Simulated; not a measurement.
# Bi4Sm2Au2, PBEsol: a self-consistent calculation at fixed positions

Program: an electronic-structure code (development build), plane waves with its own PAW datasets. The cell is strained, with displaced atoms. It was generated, and needn't be a real material.

## Input

Lengths are in Å, energies in eV and positions fractional. Keys for the starting density, mixing and convergence are left out.

```yaml
crystal:
  lattice:
    - [4.467328, 0.021199, -0.035852]
    - [0.021199, 4.550714, 0.03117]
    - [-0.075983, 0.066061, 9.638112]
  atoms:
    - { symbol: Bi, position: [0.257804, 0.239181, 0.815597] }
    - { symbol: Bi, position: [0.750495, 0.742141, 0.187836] }
    - { symbol: Sm, position: [0.744221, 0.742276, 0.767513] }
    - { symbol: Sm, position: [0.228337, 0.276056, 0.232474] }
    - { symbol: Bi, position: [0.744469, 0.250702, 0.500879] }
    - { symbol: Bi, position: [0.244199, 0.753561, 0.50302] }
    - { symbol: Au, position: [0.745691, 0.259239, 0.002289] }
    - { symbol: Au, position: [0.255293, 0.749412, 0.004929] }
kpoints:
  mp_grid: { grid: [4, 4, 2], shift: [0.0, 0.5, 0.0] }
magnetization:
  spin_polarized: false
scf:
  occupations: { method: fermi_dirac, width: 0.0103 }
  lower_state_search: "off"
hamiltonian:
  pseudopotentials: { kind: paw }
  xc: pbesol
basis:
  ecutwfc: 420
```

## Result

- Free energy: -91266.6333 eV per cell, -11408.3292 eV per atom (its zero depends on the PAW datasets)
- Energy extrapolated to zero smearing: -91266.6069 eV per cell
- Valence electrons: 130
- k-points at the start of the run: 16
- Spin: not polarised

Electrons near each atom are the smooth valence density's integral over a sphere (radii in Å: Bi 1.40, Sm 1.40, Au 1.40). The spheres may overlap, only waves up to 11 Å⁻¹ are summed, and the values aren't ionic charges.

| Atom | Electrons |
|---|---|
| Bi 1 | 12.99 |
| Bi 2 | 13.00 |
| Sm 3 | 13.76 |
| Sm 4 | 13.78 |
| Bi 5 | 12.90 |
| Bi 6 | 12.90 |
| Au 7 | 17.96 |
| Au 8 | 17.96 |

Long-wave Fourier components of the smooth valence density, as the integral over the cell of the density times exp(-iG·r), in electrons:

| h k l | d, Å | Re | Im |
|---|---|---|---|
| 0 0 1 | 9.636 | 22.4 | -0.59 |
| 0 0 2 | 4.818 | 14.3 | -1.64 |
| 0 1 0 | 4.550 | -3.06 | 0.18 |
| 1 0 0 | 4.467 | -0.22 | 0.11 |
| 0 1 1 | 4.137 | -4.07 | 2.26 |
| 0 1 -1 | 4.093 | 1.53 | -2.58 |
| 1 0 -1 | 4.077 | 2.05 | 2.19 |
| 1 0 1 | 4.028 | -3.93 | -2.55 |
| 0 1 2 | 3.331 | 10.4 | 0.61 |
| 1 0 -2 | 3.302 | -9.12 | 0.34 |
| 0 1 -2 | 3.286 | -7.74 | -1.38 |
| 1 0 2 | 3.250 | 6.21 | -0.98 |
| 0 0 3 | 3.212 | -14.0 | -0.56 |
| 1 1 0 | 3.203 | 6.50 | -1.45 |

This state isn't known to be the ground state. Spin polarisation was switched off, and a magnetic state may lie much lower.
